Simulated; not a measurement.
# Na4O8Co2Ge2, PBE: a self-consistent calculation at fixed positions

Program: an electronic-structure code (development build), plane waves with its own PAW datasets. The cell is a slab in vacuum. It was generated, and needn't be a real material.

## Input

Lengths are in Å, energies in eV and positions fractional. Keys for the starting density, mixing and convergence are left out.

```yaml
crystal:
  lattice:
    - [8.982049, 0.0, 0.0]
    - [-0.064552, 5.549447, 0.0]
    - [0.0, 0.0, 15.158377]
  atoms:
    - { symbol: Na, position: [0.073754, 0.329409, 0.145857] }
    - { symbol: Na, position: [0.593627, 0.730064, 0.158628] }
    - { symbol: O, position: [0.876077, 0.36512, 0.261518] }
    - { symbol: O, position: [0.419662, 0.589589, 0.26364] }
    - { symbol: O, position: [0.266087, 0.167385, 0.216063] }
    - { symbol: O, position: [0.768011, 0.836134, 0.230766] }
    - { symbol: O, position: [0.905494, 0.203086, 0.044486] }
    - { symbol: O, position: [0.408757, 0.783803, 0.026053] }
    - { symbol: Na, position: [0.400521, 0.131697, 0.075565] }
    - { symbol: Na, position: [0.88298, 0.819886, 0.07875] }
    - { symbol: Co, position: [0.72575, 0.143548, 0.22258] }
    - { symbol: Co, position: [0.223769, 0.798121, 0.22893] }
    - { symbol: O, position: [0.611401, 0.263643, 0.10087] }
    - { symbol: O, position: [0.136041, 0.692255, 0.105713] }
    - { symbol: Ge, position: [0.223243, 0.703957, 0.00577] }
    - { symbol: Ge, position: [0.719486, 0.318222, 0.016103] }
kpoints:
  mp_grid: { grid: [2, 3, 1], shift: [0.0, 0.5, 0.0] }
magnetization:
  spin_polarized: false
scf:
  occupations: { method: fermi_dirac }
  lower_state_search: "off"
hamiltonian:
  pseudopotentials: { kind: paw }
  xc: pbe
basis:
  ecutwfc: 420
```

## Result

- Free energy: -29314.0826 eV per cell, -1832.1302 eV per atom (its zero depends on the PAW datasets)
- Energy extrapolated to zero smearing: -29313.7542 eV per cell
- Valence electrons: 146
- k-points at the start of the run: 4
- Spin: not polarised

Electrons near each atom are the smooth valence density's integral over a sphere (radii in Å: Na 1.40, O 0.95, Co 1.39, Ge 1.40). The spheres may overlap, only waves up to 11 Å⁻¹ are summed, and the values aren't ionic charges.

| Atom | Electrons |
|---|---|
| Na 1 | 8.50 |
| Na 2 | 8.51 |
| O 3 | 5.34 |
| O 4 | 5.27 |
| O 5 | 5.36 |
| O 6 | 5.52 |
| O 7 | 5.59 |
| O 8 | 5.65 |
| Na 9 | 8.61 |
| Na 10 | 8.34 |
| Co 11 | 16.76 |
| Co 12 | 15.95 |
| O 13 | 5.77 |
| O 14 | 5.72 |
| Ge 15 | 13.94 |
| Ge 16 | 13.98 |

Long-wave Fourier components of the smooth valence density, as its integral over the cell times exp(-iG·r), in electrons:

| h k l | d, Å | Re | Im |
|---|---|---|---|
| 0 0 1 | 15.158 | 80.1 | -91.0 |
| 1 0 0 | 8.981 | -1.79 | 2.31 |
| 1 0 1 | 7.727 | 2.53 | 0.96 |
| 1 0 -1 | 7.727 | -4.11 | -0.38 |
| 0 0 2 | 7.579 | -9.81 | -60.4 |
| 1 0 2 | 5.792 | 2.61 | -3.02 |
| 1 0 -2 | 5.792 | -3.04 | -1.54 |
| 0 1 0 | 5.549 | 6.86 | 3.84 |
| 0 1 1 | 5.211 | 2.77 | -8.37 |
| 0 1 -1 | 5.211 | -0.71 | 10.7 |
| 0 0 3 | 5.053 | -1.27 | 5.43 |
| 1 -1 0 | 4.746 | -43.1 | 5.42 |
| 1 1 0 | 4.697 | 35.7 | 3.86 |
| 1 -1 1 | 4.529 | -18.4 | 15.8 |

This state isn't known to be the ground state.
